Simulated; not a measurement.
# PdSbYb, PBEsol: a self-consistent calculation at fixed positions

Program: an electronic-structure code (development build), plane waves with its own PAW datasets. The cell is strained, with displaced atoms. It was generated, and needn't be a real material.

## Input

Lengths are in Å, energies in eV and positions fractional. Keys for the starting density, mixing and convergence are left out.

```yaml
crystal:
  lattice:
    - [-0.033971, 3.209468, 3.098841]
    - [3.132431, -0.042531, 3.107401]
    - [3.1235, 3.209097, -0.033601]
  atoms:
    - { symbol: Pd, position: [0.005086, 0.009619, 0.983689] }
    - { symbol: Sb, position: [0.498215, 0.496153, 0.506109] }
    - { symbol: Yb, position: [0.253754, 0.257901, 0.239774] }
kpoints:
  mp_grid: { grid: [5, 5, 5], shift: [0.0, 0.0, 0.0] }
magnetization:
  spin_polarized: false
scf:
  occupations: { method: gaussian, width: 0.1975 }
  lower_state_search: "off"
hamiltonian:
  pseudopotentials: { kind: paw }
  xc: pbesol
basis:
  ecutwfc: 420
```

## Result

- Free energy: -26991.4517 eV per cell, -8997.1506 eV per atom (its zero depends on the PAW datasets)
- Energy extrapolated to zero smearing: -26991.4152 eV per cell
- Valence electrons: 57
- k-points at the start of the run: 63
- Spin: not polarised

Electrons near each atom are the smooth valence density's integral over a sphere (radii in Å: Pd 1.40, Sb 1.40, Yb 1.40). The spheres may overlap, only waves up to 11 Å⁻¹ are summed, and the values aren't ionic charges.

| Atom | Electrons |
|---|---|
| Pd 1 | 17.35 |
| Sb 2 | 13.35 |
| Yb 3 | 22.52 |

Long-wave Fourier components of the smooth valence density, as its integral over the cell times exp(-iG·r), in electrons:

| h k l | d, Å | Re | Im |
|---|---|---|---|
| 0 1 0 | 3.676 | 2.10 | -19.3 |
| 1 0 0 | 3.663 | 2.59 | -18.8 |
| 0 0 1 | 3.663 | 4.15 | -16.4 |
| 1 1 1 | 3.611 | 3.18 | 18.3 |
| 1 0 1 | 3.230 | 4.54 | -0.09 |
| 0 1 1 | 3.145 | 4.38 | 0.13 |
| 1 1 0 | 3.120 | 4.33 | 0.45 |
| 1 -1 0 | 2.269 | 29.0 | 0.51 |
| 0 1 -1 | 2.259 | 28.6 | -2.52 |
| 1 1 2 | 2.238 | 28.4 | 1.43 |
| 2 1 1 | 2.229 | 28.4 | -0.56 |
| 1 0 -1 | 2.224 | 28.2 | -1.98 |
| 1 2 1 | 2.206 | 28.1 | -1.06 |
| 1 -1 1 | 1.950 | 2.45 | -10.2 |

This state isn't known to be the ground state.
